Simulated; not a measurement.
# N4Be4Ca2, PBE: a self-consistent calculation at fixed positions

Program: an electronic-structure code (development build), plane waves with its own PAW datasets. The cell is a crystal's, with a point defect. It was generated, and needn't be a real material.

## Input

Lengths are in Å, energies in eV and positions fractional. Keys for the starting density, mixing and convergence are left out.

```yaml
crystal:
  lattice:
    - [-2.833993, 2.965973, 3.401511]
    - [3.009605, -2.883501, 3.476806]
    - [2.789466, 2.838975, -3.334841]
  atoms:
    - { symbol: "N", position: [0.329405, 0.835215, 0.16244] }
    - { symbol: "N", position: [0.833247, 0.671441, 0.50312] }
    - { symbol: Be, position: [0.676485, 0.175686, 0.843716] }
    - { symbol: "N", position: [0.171258, 0.331042, 0.502534] }
    - { symbol: Be, position: [0.878957, 0.386771, 0.268927] }
    - { symbol: Be, position: [0.378323, 0.114266, 0.497803] }
    - { symbol: Be, position: [0.110927, 0.616893, 0.717287] }
    - { symbol: "N", position: [0.62119, 0.877915, 0.496457] }
    - { symbol: Ca, position: [0.249457, 0.252611, 0.999452] }
    - { symbol: Ca, position: [0.746973, 0.752431, 0.995201] }
kpoints:
  mp_grid: { grid: [4, 4, 5], shift: [0.5, 0.0, 0.5] }
magnetization:
  spin_polarized: false
scf:
  occupations: { method: fermi_dirac }
  lower_state_search: "off"
hamiltonian:
  pseudopotentials: { kind: paw }
  xc: pbe
basis:
  ecutwfc: 420
```

## Result

- Free energy: -5539.7640 eV per cell, -553.9764 eV per atom (its zero depends on the PAW datasets)
- Energy extrapolated to zero smearing: -5539.7258 eV per cell
- Valence electrons: 48
- k-points at the start of the run: 40
- Spin: not polarised

Electrons near each atom are the smooth valence density's integral over a sphere (radii in Å: N 1.02, Be 1.31, Ca 1.40). The spheres may overlap, only waves up to 11 Å⁻¹ are summed, and the values aren't ionic charges.

| Atom | Electrons |
|---|---|
| N 1 | 4.83 |
| N 2 | 4.90 |
| Be 3 | 2.87 |
| N 4 | 4.92 |
| Be 5 | 3.28 |
| Be 6 | 3.15 |
| Be 7 | 3.41 |
| N 8 | 4.72 |
| Ca 9 | 8.52 |
| Ca 10 | 8.50 |

Long-wave Fourier components of the smooth valence density, as the integral over the cell of the density times exp(-iG·r), in electrons:

| h k l | d, Å | Re | Im |
|---|---|---|---|
| 0 1 0 | 4.543 | 0.68 | 4.42 |
| 1 0 0 | 4.487 | -0.64 | -0.54 |
| 0 1 -1 | 4.382 | -0.39 | 0.55 |
| 1 0 -1 | 4.323 | 0.60 | -4.41 |
| 1 -1 0 | 4.134 | 10.8 | 3.08 |
| 0 0 1 | 4.067 | 3.16 | -2.24 |
| 1 1 -1 | 3.435 | 5.77 | 0.08 |
| 1 -1 1 | 2.902 | 5.51 | 0.20 |
| 1 -1 -1 | 2.897 | 5.57 | -5.13 |
| 1 1 0 | 2.695 | -18.0 | -1.99 |
| 0 2 -1 | 2.667 | -11.5 | -1.65 |
| 2 0 -1 | 2.618 | -11.2 | 2.18 |
| 1 1 -2 | 2.559 | -17.0 | 2.37 |
| 1 -2 0 | 2.467 | -4.94 | 3.88 |

This state isn't known to be the ground state.
